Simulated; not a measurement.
# Rb2Br6Pt, r2SCAN: a self-consistent calculation at fixed positions

Program: an electronic-structure code (development build), plane waves with its own PAW datasets. The cell is a crystal's, with a point defect. It was generated, and needn't be a real material.

## Input

Lengths are in Å, energies in eV and positions fractional. Keys for the starting density, mixing and convergence are left out.

```yaml
crystal:
  lattice:
    - [-0.013978, 5.356555, 5.362021]
    - [5.123517, 0.026748, 5.321295]
    - [5.119085, 5.311396, 0.031181]
  atoms:
    - { symbol: Rb, position: [0.258322, 0.259071, 0.240772] }
    - { symbol: Rb, position: [0.749604, 0.748024, 0.751484] }
    - { symbol: Br, position: [0.24281, 0.241366, 0.763889] }
    - { symbol: Br, position: [0.760367, 0.760409, 0.248547] }
    - { symbol: Br, position: [0.756759, 0.232473, 0.2506] }
    - { symbol: Br, position: [0.253023, 0.764069, 0.753364] }
    - { symbol: Br, position: [0.231912, 0.769151, 0.242262] }
    - { symbol: Pt, position: [0.761137, 0.253212, 0.747538] }
    - { symbol: Br, position: [0.999039, 0.998893, 0.997752] }
kpoints:
  mp_grid: { grid: [3, 3, 3], shift: [0.5, 0.5, 0.5] }
magnetization:
  spin_polarized: false
scf:
  occupations: { method: methfessel_paxton, width: 0.0612 }
  lower_state_search: "off"
hamiltonian:
  pseudopotentials: { kind: paw }
  xc: r2scan
total_charge: 2
basis:
  ecutwfc: 500
```

## Result

- Free energy: -35859.2140 eV per cell, -3984.3571 eV per atom (its zero depends on the PAW datasets)
- Energy extrapolated to zero smearing: -35859.2139 eV per cell
- Valence electrons: 76
- k-points at the start of the run: 14
- Spin: not polarised

Electrons near each atom are the smooth valence density's integral over a sphere (radii in Å: Rb 1.40, Br 1.40, Pt 1.40). The spheres may overlap, only waves up to 11 Å⁻¹ are summed, and the values aren't ionic charges.

| Atom | Electrons |
|---|---|
| Rb 1 | 7.42 |
| Rb 2 | 7.42 |
| Br 3 | 5.89 |
| Br 4 | 5.91 |
| Br 5 | 5.92 |
| Br 6 | 5.94 |
| Br 7 | 5.93 |
| Pt 8 | 16.47 |
| Br 9 | 6.01 |

Long-wave Fourier components of the smooth valence density, as its integral over the cell times exp(-iG·r), in electrons:

| h k l | d, Å | Re | Im |
|---|---|---|---|
| 1 0 0 | 6.106 | 7.51 | 9.96 |
| 1 1 1 | 6.085 | 9.03 | 9.92 |
| 0 1 0 | 6.046 | 7.02 | -9.93 |
| 0 0 1 | 6.039 | 6.53 | 9.98 |
| 1 1 0 | 5.326 | 11.7 | -0.73 |
| 1 0 1 | 5.320 | -7.72 | -0.79 |
| 0 1 1 | 5.128 | 11.6 | -0.80 |
| 2 1 1 | 3.790 | -2.57 | 0.97 |
| 0 1 -1 | 3.739 | -2.73 | 0.43 |
| 1 -1 0 | 3.699 | -2.60 | 0.07 |
| 1 0 -1 | 3.697 | 15.0 | -1.46 |
| 1 2 1 | 3.691 | 15.2 | -1.23 |
| 1 1 2 | 3.686 | -2.76 | 0.30 |
| 2 1 0 | 3.214 | 4.40 | 8.34 |

This state isn't known to be the ground state.
